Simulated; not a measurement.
# Ag2O3Fe2, revPBE: a self-consistent calculation at fixed positions

Program: an electronic-structure code (development build), plane waves with its own PAW datasets. The cell is a crystal's, with a point defect. It was generated, and needn't be a real material.

## Input

Lengths are in Å, energies in eV and positions fractional. Keys for the starting density, mixing and convergence are left out.

```yaml
crystal:
  lattice:
    - [4.516791, 2.822372, 0.042187]
    - [-1.428202, 2.68832, -0.089922]
    - [-1.332216, 0.739808, 6.384839]
  atoms:
    - { symbol: Ag, position: [0.958123, 0.905783, 0.964227] }
    - { symbol: Ag, position: [0.491899, 0.521949, 0.984095] }
    - { symbol: O, position: [0.016826, 0.837433, 0.278938] }
    - { symbol: O, position: [0.463445, 0.597211, 0.685082] }
    - { symbol: O, position: [0.959215, 0.067851, 0.677115] }
    - { symbol: Fe, position: [0.240537, 0.206709, 0.515162] }
    - { symbol: Fe, position: [0.733787, 0.719824, 0.477814] }
kpoints:
  mp_grid: { grid: [4, 6, 3], shift: [0.5, 0.5, 0.5] }
magnetization:
  spin_polarized: false
scf:
  occupations: { method: fermi_dirac }
  lower_state_search: "off"
hamiltonian:
  pseudopotentials: { kind: paw }
  xc: revpbe
total_charge: 1
basis:
  ecutwfc: 420
```

## Result

- Free energy: -25868.2698 eV per cell, -3695.4671 eV per atom (its zero depends on the PAW datasets)
- Energy extrapolated to zero smearing: -25868.0852 eV per cell
- Valence electrons: 87
- k-points at the start of the run: 36
- Spin: not polarised

Electrons near each atom are the smooth valence density's integral over a sphere (radii in Å: Ag 1.40, O 0.95, Fe 1.40). The spheres may overlap, only waves up to 11 Å⁻¹ are summed, and the values aren't ionic charges.

| Atom | Electrons |
|---|---|
| Ag 1 | 18.28 |
| Ag 2 | 18.02 |
| O 3 | 5.45 |
| O 4 | 5.55 |
| O 5 | 5.58 |
| Fe 6 | 15.23 |
| Fe 7 | 15.12 |

Long-wave Fourier components of the smooth valence density, as its integral over the cell times exp(-iG·r), in electrons:

| h k l | d, Å | Re | Im |
|---|---|---|---|
| 0 0 1 | 6.428 | -0.93 | 9.55 |
| 1 0 0 | 5.276 | 4.26 | 2.96 |
| 1 0 -1 | 4.337 | -3.05 | 6.45 |
| 1 0 1 | 3.861 | 0.23 | -0.09 |
| 0 0 2 | 3.214 | 37.3 | 3.99 |
| 0 1 0 | 2.991 | 1.58 | 13.4 |
| 0 1 1 | 2.914 | -0.11 | 7.01 |
| 1 0 -2 | 2.901 | 0.59 | -1.05 |
| 1 1 0 | 2.708 | 9.18 | 2.21 |
| 2 0 0 | 2.638 | 11.4 | 6.35 |
| 1 0 2 | 2.611 | -10.8 | 5.55 |
| 1 1 1 | 2.587 | 37.2 | 21.4 |
| 2 0 -1 | 2.549 | 42.2 | 2.23 |
| 0 1 -1 | 2.547 | -6.95 | 6.87 |

This state isn't known to be the ground state.
